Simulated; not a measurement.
# Zn6Nd2Ge3, PBE: a self-consistent calculation at fixed positions

Program: an electronic-structure code (development build), plane waves with its own PAW datasets. The cell is strained, with displaced atoms. It was generated, and needn't be a real material.

## Input

Lengths are in Å, energies in eV and positions fractional. Keys for the starting density, mixing and convergence are left out.

```yaml
crystal:
  lattice:
    - [7.901983, -0.101363, -0.110292]
    - [-4.038775, 6.535605, 0.090815]
    - [-0.058941, 0.022011, 4.079737]
  atoms:
    - { symbol: Zn, position: [0.142359, 0.945936, 0.865602] }
    - { symbol: Zn, position: [0.821691, 0.814581, 0.929615] }
    - { symbol: Zn, position: [0.988131, 0.132888, 0.983721] }
    - { symbol: Nd, position: [0.32498, 0.649557, 0.001695] }
    - { symbol: Nd, position: [0.635234, 0.29094, 0.048756] }
    - { symbol: Ge, position: [0.444601, 0.994644, 0.502286] }
    - { symbol: Ge, position: [0.614735, 0.614505, 0.437931] }
    - { symbol: Ge, position: [0.967356, 0.355168, 0.526829] }
    - { symbol: Zn, position: [0.69158, 0.984112, 0.51188] }
    - { symbol: Zn, position: [0.258281, 0.260655, 0.493814] }
    - { symbol: Zn, position: [0.976491, 0.698197, 0.44789] }
kpoints:
  mp_grid: { grid: [3, 3, 5], shift: [0.5, 0.5, 0.0] }
magnetization:
  spin_polarized: false
scf:
  occupations: { method: fermi_dirac }
  lower_state_search: "off"
hamiltonian:
  pseudopotentials: { kind: paw }
  xc: pbe
basis:
  ecutwfc: 420
```

## Result

- Free energy: -47458.6554 eV per cell, -4314.4232 eV per atom (its zero depends on the PAW datasets)
- Energy extrapolated to zero smearing: -47458.0419 eV per cell
- Valence electrons: 142
- k-points at the start of the run: 23
- Spin: not polarised

Electrons near each atom are the smooth valence density's integral over a sphere (radii in Å: Zn 1.40, Nd 1.40, Ge 1.40). The spheres may overlap, only waves up to 11 Å⁻¹ are summed, and the values aren't ionic charges.

| Atom | Electrons |
|---|---|
| Zn 1 | 11.57 |
| Zn 2 | 11.88 |
| Zn 3 | 11.65 |
| Nd 4 | 11.51 |
| Nd 5 | 11.60 |
| Ge 6 | 13.46 |
| Ge 7 | 13.11 |
| Ge 8 | 13.02 |
| Zn 9 | 11.84 |
| Zn 10 | 11.18 |
| Zn 11 | 11.32 |

Long-wave Fourier components of the smooth valence density, as its integral over the cell times exp(-iG·r), in electrons:

| h k l | d, Å | Re | Im |
|---|---|---|---|
| 1 -1 0 | 6.824 | 6.54 | 2.80 |
| 1 0 0 | 6.668 | 6.85 | 8.10 |
| 0 1 0 | 6.483 | 14.3 | 3.04 |
| 0 0 1 | 4.078 | -19.0 | 4.58 |
| 2 -1 0 | 3.949 | 4.55 | 4.02 |
| 1 -2 0 | 3.834 | -11.9 | -11.1 |
| 1 1 0 | 3.750 | -7.03 | -5.95 |
| 1 -1 -1 | 3.548 | 11.9 | -4.58 |
| 1 0 -1 | 3.508 | 5.10 | -13.6 |
| 0 1 1 | 3.468 | 5.16 | 16.3 |
| 1 -1 1 | 3.456 | 10.6 | 0.61 |
| 1 0 1 | 3.451 | 15.5 | 6.41 |
| 0 1 -1 | 3.436 | 7.18 | -9.46 |
| 2 -2 0 | 3.412 | 5.77 | -2.10 |

This state isn't known to be the ground state.
